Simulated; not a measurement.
# S4Rb4Mn2, PBE: a self-consistent calculation at fixed positions

Program: an electronic-structure code (development build), plane waves with its own PAW datasets. The cell is strained, with displaced atoms. It was generated, and needn't be a real material.

## Input

Lengths are in Å, energies in eV and positions fractional. Keys for the starting density, mixing and convergence are left out.

```yaml
crystal:
  lattice:
    - [-0.003245, 0.059933, 6.436367]
    - [7.056871, 0.013121, -0.00367]
    - [3.542167, 6.743711, -3.157468]
  atoms:
    - { symbol: S, position: [0.894938, 0.309338, 0.771538] }
    - { symbol: S, position: [0.059411, 0.735789, 0.153306] }
    - { symbol: S, position: [0.569169, 0.08898, 0.187853] }
    - { symbol: S, position: [0.386654, 0.885157, 0.803617] }
    - { symbol: Rb, position: [0.11398, 0.196697, 0.287612] }
    - { symbol: Rb, position: [0.852485, 0.78284, 0.733628] }
    - { symbol: Rb, position: [0.409793, 0.527915, 0.702064] }
    - { symbol: Rb, position: [0.659623, 0.497628, 0.295362] }
    - { symbol: Mn, position: [0.244411, 0.003536, 0.020439] }
    - { symbol: Mn, position: [0.739928, 0.944209, 0.006129] }
kpoints:
  mp_grid: { grid: [3, 3, 3], shift: [0.5, 0.0, 0.5] }
magnetization:
  spin_polarized: false
scf:
  occupations: { method: fermi_dirac }
  lower_state_search: "off"
hamiltonian:
  pseudopotentials: { kind: paw }
  xc: pbe
basis:
  ecutwfc: 420
```

## Result

- Free energy: -24479.7785 eV per cell, -2447.9779 eV per atom (its zero depends on the PAW datasets)
- Energy extrapolated to zero smearing: -24479.5869 eV per cell
- Valence electrons: 90
- k-points at the start of the run: 14
- Spin: not polarised

Electrons near each atom are the smooth valence density's integral over a sphere (radii in Å: S 1.32, Rb 1.40, Mn 1.40). The spheres may overlap, only waves up to 11 Å⁻¹ are summed, and the values aren't ionic charges.

| Atom | Electrons |
|---|---|
| S 1 | 5.20 |
| S 2 | 5.49 |
| S 3 | 5.28 |
| S 4 | 5.26 |
| Rb 5 | 7.46 |
| Rb 6 | 7.50 |
| Rb 7 | 7.48 |
| Rb 8 | 7.48 |
| Mn 9 | 14.31 |
| Mn 10 | 14.41 |

Long-wave Fourier components of the smooth valence density, as its integral over the cell times exp(-iG·r), in electrons:

| h k l | d, Å | Re | Im |
|---|---|---|---|
| 0 0 1 | 6.766 | 28.2 | -1.00 |
| 0 1 1 | 6.267 | 20.5 | 2.42 |
| 0 1 0 | 6.248 | 21.8 | 6.73 |
| 1 0 0 | 5.854 | -0.29 | 3.31 |
| 1 0 -1 | 5.770 | 2.44 | 1.34 |
| 1 -1 -1 | 4.758 | 6.18 | -1.75 |
| 1 1 0 | 4.753 | -2.73 | -5.80 |
| 1 1 1 | 3.919 | -9.63 | 4.24 |
| 1 -1 0 | 3.913 | 8.08 | -2.89 |
| 1 -1 -2 | 3.871 | 1.95 | -0.66 |
| 1 1 -1 | 3.860 | -2.90 | -0.04 |
| 0 1 2 | 3.807 | 31.0 | 0.21 |
| 0 1 -1 | 3.794 | 35.3 | 9.78 |
| 1 0 1 | 3.726 | -0.59 | -2.36 |

This state isn't known to be the ground state.
